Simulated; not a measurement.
# Ge6Bi2, a composed functional: a self-consistent calculation at fixed positions

Program: an electronic-structure code (development build), plane waves with its own PAW datasets. The cell is a known structure type with other elements put in, at an estimated volume. It was generated, and needn't be a real material.

## Input

Lengths are in Å, energies in eV and positions fractional. Keys for the starting density, mixing and convergence are left out.

```yaml
crystal:
  lattice:
    - [5.253965, 0.0, 0.0]
    - [0.0, 5.253965, 0.0]
    - [0.0, 0.0, 5.253965]
  atoms:
    - { symbol: Ge, position: [0.25, 0.0, 0.5] }
    - { symbol: Ge, position: [0.5, 0.75, 0.0] }
    - { symbol: Ge, position: [0.75, 0.0, 0.5] }
    - { symbol: Ge, position: [0.5, 0.25, 0.0] }
    - { symbol: Ge, position: [0.0, 0.5, 0.75] }
    - { symbol: Ge, position: [0.0, 0.5, 0.25] }
    - { symbol: Bi, position: [0.0, 0.0, 0.0] }
    - { symbol: Bi, position: [0.5, 0.5, 0.5] }
kpoints:
  mp_grid: { grid: [4, 4, 4], shift: [0.0, 0.0, 0.0] }
magnetization:
  spin_polarized: false
scf:
  occupations: { method: tetrahedron }
  lower_state_search: "off"
hamiltonian:
  pseudopotentials: { kind: paw }
  xc: { exchange: r2scan, correlation: pbe }
basis:
  ecutwfc: 500
```

## Result

- Free energy: -50624.8048 eV per cell, -6328.1006 eV per atom (its zero depends on the PAW datasets)
- Valence electrons: 114
- k-points at the start of the run: 10
- Spin: not polarised

Electrons near each atom are the smooth valence density's integral over a sphere (radii in Å: Ge 1.40, Bi 1.40). The spheres may overlap, only waves up to 11 Å⁻¹ are summed, and the values aren't ionic charges.

| Atom | Electrons |
|---|---|
| Ge 1 | 12.98 |
| Ge 2 | 12.98 |
| Ge 3 | 12.98 |
| Ge 4 | 12.98 |
| Ge 5 | 12.98 |
| Ge 6 | 12.98 |
| Bi 7 | 12.95 |
| Bi 8 | 12.95 |

Long-wave Fourier components of the smooth valence density, as its integral over the cell times exp(-iG·r), in electrons:

| h k l | d, Å | Re | Im |
|---|---|---|---|
| 0 1 1 | 3.715 | -2.34 | 0.00 |
| 0 1 -1 | 3.715 | -2.34 | 0.00 |
| 1 0 1 | 3.715 | -2.34 | 0.00 |
| 1 0 -1 | 3.715 | -2.34 | 0.00 |
| 1 1 0 | 3.715 | -2.34 | 0.00 |
| 1 -1 0 | 3.715 | -2.34 | 0.00 |
| 0 0 2 | 2.627 | 31.3 | 0.00 |
| 0 2 0 | 2.627 | 31.3 | 0.00 |
| 2 0 0 | 2.627 | 31.3 | 0.00 |
| 0 1 2 | 2.350 | 32.9 | 0.00 |
| 0 1 -2 | 2.350 | 32.9 | 0.00 |
| 0 2 1 | 2.350 | -32.9 | 0.00 |
| 0 2 -1 | 2.350 | -32.9 | 0.00 |
| 1 0 2 | 2.350 | -32.9 | 0.00 |

This state isn't known to be the ground state.
